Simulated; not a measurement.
# Ni4Bi8, LDA: a self-consistent calculation at fixed positions

Program: an electronic-structure code (development build), plane waves with its own PAW datasets. The cell is disordered. It was generated, and needn't be a real material.

## Input

Lengths are in Å, energies in eV and positions fractional. Keys for the starting density, mixing and convergence are left out.

```yaml
crystal:
  lattice:
    - [7.005497, -0.002413, 0.973574]
    - [-1.397962, 6.296053, -1.37745]
    - [0.212111, 0.207927, 6.618614]
  atoms:
    - { symbol: Ni, position: [0.588748, 0.403979, 0.304874] }
    - { symbol: Ni, position: [0.478887, 0.221902, 0.64502] }
    - { symbol: Ni, position: [0.276423, 0.194491, 0.025888] }
    - { symbol: Ni, position: [0.286853, 0.849618, 0.189674] }
    - { symbol: Bi, position: [0.007315, 0.455161, 0.226067] }
    - { symbol: Bi, position: [0.904167, 0.947189, 0.172664] }
    - { symbol: Bi, position: [0.116871, 0.630475, 0.82569] }
    - { symbol: Bi, position: [0.665308, 0.565912, 0.9265] }
    - { symbol: Bi, position: [0.108412, 0.222501, 0.528438] }
    - { symbol: Bi, position: [0.881408, 0.782813, 0.571037] }
    - { symbol: Bi, position: [0.465877, 0.78009, 0.519312] }
    - { symbol: Bi, position: [0.62434, 0.022461, 0.914413] }
kpoints:
  mp_grid: { grid: [3, 3, 3], shift: [0.5, 0.0, 0.5] }
magnetization:
  spin_polarized: false
scf:
  occupations: { method: fermi_dirac }
  lower_state_search: "off"
hamiltonian:
  pseudopotentials: { kind: paw }
  xc: lda
basis:
  ecutwfc: 420
```

## Result

- Free energy: -119773.0260 eV per cell, -9981.0855 eV per atom (its zero depends on the PAW datasets)
- Energy extrapolated to zero smearing: -119772.8562 eV per cell
- Valence electrons: 192
- k-points at the start of the run: 14
- Spin: not polarised

Electrons near each atom are the smooth valence density's integral over a sphere (radii in Å: Ni 1.38, Bi 1.40). The spheres may overlap, only waves up to 11 Å⁻¹ are summed, and the values aren't ionic charges.

| Atom | Electrons |
|---|---|
| Ni 1 | 17.24 |
| Ni 2 | 17.30 |
| Ni 3 | 17.25 |
| Ni 4 | 17.32 |
| Bi 5 | 12.90 |
| Bi 6 | 12.95 |
| Bi 7 | 12.95 |
| Bi 8 | 12.90 |
| Bi 9 | 12.87 |
| Bi 10 | 13.00 |
| Bi 11 | 12.87 |
| Bi 12 | 12.89 |

Long-wave Fourier components of the smooth valence density, as its integral over the cell times exp(-iG·r), in electrons:

| h k l | d, Å | Re | Im |
|---|---|---|---|
| 1 0 0 | 6.809 | -13.5 | -10.3 |
| 0 0 1 | 6.454 | 6.20 | -11.9 |
| 0 1 0 | 6.330 | 3.95 | -2.71 |
| 1 -1 0 | 5.229 | 7.33 | -27.7 |
| 1 0 1 | 5.024 | -2.73 | -16.2 |
| 0 1 -1 | 4.906 | 4.76 | -1.81 |
| 1 -1 1 | 4.602 | -8.11 | -5.13 |
| 1 0 -1 | 4.405 | 8.75 | 4.35 |
| 0 1 1 | 4.211 | 7.15 | 2.73 |
| 1 1 0 | 4.208 | -13.8 | 4.65 |
| 1 -1 -1 | 3.677 | -3.56 | -4.96 |
| 1 1 -1 | 3.557 | 18.4 | 25.2 |
| 1 1 1 | 3.493 | -32.3 | -25.1 |
| 2 0 0 | 3.404 | 13.1 | -12.2 |

This state isn't known to be the ground state.
